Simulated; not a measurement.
# YAs, a composed functional: a self-consistent calculation at fixed positions

Program: an electronic-structure code (development build), plane waves with its own PAW datasets. The cell is a known structure type with other elements put in, then strained and with its atoms displaced. It was generated, and needn't be a real material.

## Input

Lengths are in Å, energies in eV and positions fractional. Keys for the starting density, mixing and convergence are left out.

```yaml
crystal:
  lattice:
    - [-0.018422, 2.951795, 3.05093]
    - [3.056281, 0.020965, 3.011542]
    - [3.066528, 2.922654, 0.010719]
  atoms:
    - { symbol: "Y", position: [0.006995, 0.98593, 0.984294] }
    - { symbol: As, position: [0.474108, 0.481193, 0.500243] }
kpoints:
  mp_grid: { grid: [3, 3, 3], shift: [0, 0, 0] }
magnetization:
  spin_polarized: false
scf:
  occupations: { method: fermi_dirac }
hamiltonian:
  pseudopotentials: { kind: paw }
  xc:
    exchange: pbe
    correlation: pbe
    exx: { coeff: 0.332, omega: 0.187 }
basis:
  ecutwfc: 420
```

## Result

The hybrid ran on the mesh above. Its free energy and density were then corrected to a 5×5×5 mesh, by adding the change that a PBE run showed between the two meshes.

- Free energy: -8713.0513 eV per cell, -4356.5257 eV per atom (its zero depends on the PAW datasets)
- Valence electrons: 26
- k-points at the start of the run: 14
- Spin: not polarised

Electrons near each atom are the smooth valence density's integral over a sphere (radii in Å: Y 1.40, As 1.40). The spheres may overlap, only waves up to 11 Å⁻¹ are summed, and the values aren't ionic charges.

| Atom | Electrons |
|---|---|
| Y 1 | 8.66 |
| As 2 | 14.23 |

Long-wave Fourier components of the smooth valence density, as its integral over the cell times exp(-iG·r), in electrons:

| h k l | d, Å | Re | Im |
|---|---|---|---|
| 1 0 0 | 3.505 | -4.99 | -2.10 |
| 1 1 1 | 3.477 | -4.75 | -2.23 |
| 0 0 1 | 3.458 | -5.14 | 0.62 |
| 0 1 0 | 3.444 | -5.05 | -0.78 |
| 0 1 1 | 3.071 | 15.5 | 2.18 |
| 1 1 0 | 3.026 | 15.0 | 3.08 |
| 1 0 1 | 2.926 | 14.8 | 1.88 |
| 1 0 -1 | 2.165 | 10.8 | 0.79 |
| 1 2 1 | 2.145 | 10.2 | 3.69 |
| 2 1 1 | 2.121 | 9.94 | 3.53 |
| 1 -1 0 | 2.121 | 10.6 | -0.09 |
| 1 1 2 | 2.116 | 10.3 | 2.81 |
| 0 1 -1 | 2.086 | 10.4 | 0.84 |
| 1 -1 -1 | 1.850 | -4.11 | -0.87 |

This state isn't known to be the ground state.
